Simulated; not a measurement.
# Be28, r2SCAN: a self-consistent calculation at fixed positions

Program: an electronic-structure code (development build), plane waves with its own PAW datasets. The cell is a slab in vacuum. It was generated, and needn't be a real material.

## Input

Lengths are in Å, energies in eV and positions fractional. Keys for the starting density, mixing and convergence are left out.

```yaml
crystal:
  lattice:
    - [2.280505, 0.0, 0.0]
    - [-1.102054, 1.992395, 0.0]
    - [0.0, 0.0, 59.304892]
  atoms:
    - { symbol: Be, position: [0.460404, 0.747737, 0.017258] }
    - { symbol: Be, position: [0.139272, 0.675315, 0.082218] }
    - { symbol: Be, position: [0.283332, 0.639101, 0.136723] }
    - { symbol: Be, position: [0.207752, 0.562451, 0.202573] }
    - { symbol: Be, position: [0.070661, 0.485646, 0.256146] }
    - { symbol: Be, position: [0.013853, 0.592139, 0.320286] }
    - { symbol: Be, position: [0.877869, 0.455342, 0.381433] }
    - { symbol: Be, position: [0.860713, 0.56308, 0.450255] }
    - { symbol: Be, position: [0.882157, 0.619313, 0.504879] }
    - { symbol: Be, position: [0.791766, 0.406469, 0.569319] }
    - { symbol: Be, position: [0.860514, 0.54812, 0.631478] }
    - { symbol: Be, position: [0.596992, 0.454419, 0.690068] }
    - { symbol: Be, position: [0.821152, 0.468836, 0.759374] }
    - { symbol: Be, position: [0.421524, 0.332865, 0.814922] }
    - { symbol: Be, position: [0.495733, 0.283149, 0.048294] }
    - { symbol: Be, position: [0.647044, 0.350405, 0.106094] }
    - { symbol: Be, position: [0.532355, 0.300397, 0.173081] }
    - { symbol: Be, position: [0.348293, 0.252628, 0.232191] }
    - { symbol: Be, position: [0.23938, 0.16709, 0.293157] }
    - { symbol: Be, position: [0.306149, 0.323359, 0.351333] }
    - { symbol: Be, position: [0.324374, 0.256517, 0.417264] }
    - { symbol: Be, position: [0.206278, 0.195028, 0.479167] }
    - { symbol: Be, position: [0.204105, 0.32362, 0.540406] }
    - { symbol: Be, position: [0.142575, 0.167937, 0.601718] }
    - { symbol: Be, position: [0.154157, 0.286673, 0.663759] }
    - { symbol: Be, position: [0.970475, 0.154582, 0.72191] }
    - { symbol: Be, position: [0.814194, 0.032484, 0.780362] }
    - { symbol: Be, position: [0.999689, 0.14453, 0.842498] }
kpoints:
  mp_grid: { grid: [9, 9, 1], shift: [0.0, 0.5, 0.0] }
magnetization:
  spin_polarized: false
scf:
  occupations: { method: fermi_dirac, width: 0.0852 }
  lower_state_search: "off"
hamiltonian:
  pseudopotentials: { kind: paw }
  xc: r2scan
basis:
  ecutwfc: 500
```

## Result

- Free energy: -2604.7764 eV per cell, -93.0277 eV per atom (its zero depends on the PAW datasets)
- Energy extrapolated to zero smearing: -2604.7342 eV per cell
- Valence electrons: 56
- k-points at the start of the run: 41
- Spin: not polarised

Electrons near each atom are the smooth valence density's integral over a sphere (radii in Å: Be 1.31). The spheres may overlap, only waves up to 11 Å⁻¹ are summed, and the values aren't ionic charges.

| Atom | Electrons |
|---|---|
| Be 1 | 1.99 |
| Be 2 | 2.55 |
| Be 3 | 2.13 |
| Be 4 | 2.39 |
| Be 5 | 2.47 |
| Be 6 | 2.45 |
| Be 7 | 2.16 |
| Be 8 | 2.28 |
| Be 9 | 2.39 |
| Be 10 | 2.31 |
| Be 11 | 2.28 |
| Be 12 | 2.47 |
| Be 13 | 2.67 |
| Be 14 | 2.31 |
| Be 15 | 2.17 |
| Be 16 | 2.66 |
| Be 17 | 2.18 |
| Be 18 | 2.71 |
| Be 19 | 2.28 |
| Be 20 | 2.31 |
| Be 21 | 2.06 |
| Be 22 | 2.62 |
| Be 23 | 2.22 |
| Be 24 | 2.27 |
| Be 25 | 2.45 |
| Be 26 | 2.07 |
| Be 27 | 2.74 |
| Be 28 | 2.14 |

Long-wave Fourier components of the smooth valence density, as its integral over the cell times exp(-iG·r), in electrons:

| h k l | d, Å | Re | Im |
|---|---|---|---|
| 0 0 1 | 59.305 | -7.90 | -3.70 |
| 0 0 2 | 29.652 | -5.54 | -6.37 |
| 0 0 3 | 19.768 | -1.99 | -6.16 |
| 0 0 4 | 14.826 | 1.41 | -5.19 |
| 0 0 5 | 11.861 | 1.36 | -3.20 |
| 0 0 6 | 9.884 | 1.37 | -0.08 |
| 0 0 7 | 8.472 | -1.61 | 0.27 |
| 0 0 8 | 7.413 | -0.87 | 1.07 |
| 0 0 9 | 6.589 | 0.84 | -1.54 |
| 0 0 10 | 5.931 | -0.06 | -0.95 |
| 0 0 11 | 5.391 | -0.66 | -2.56 |
| 0 0 12 | 4.942 | 1.13 | -1.60 |
| 0 0 13 | 4.562 | 1.76 | -1.22 |
| 0 0 14 | 4.236 | -1.10 | 0.78 |

This state isn't known to be the ground state.
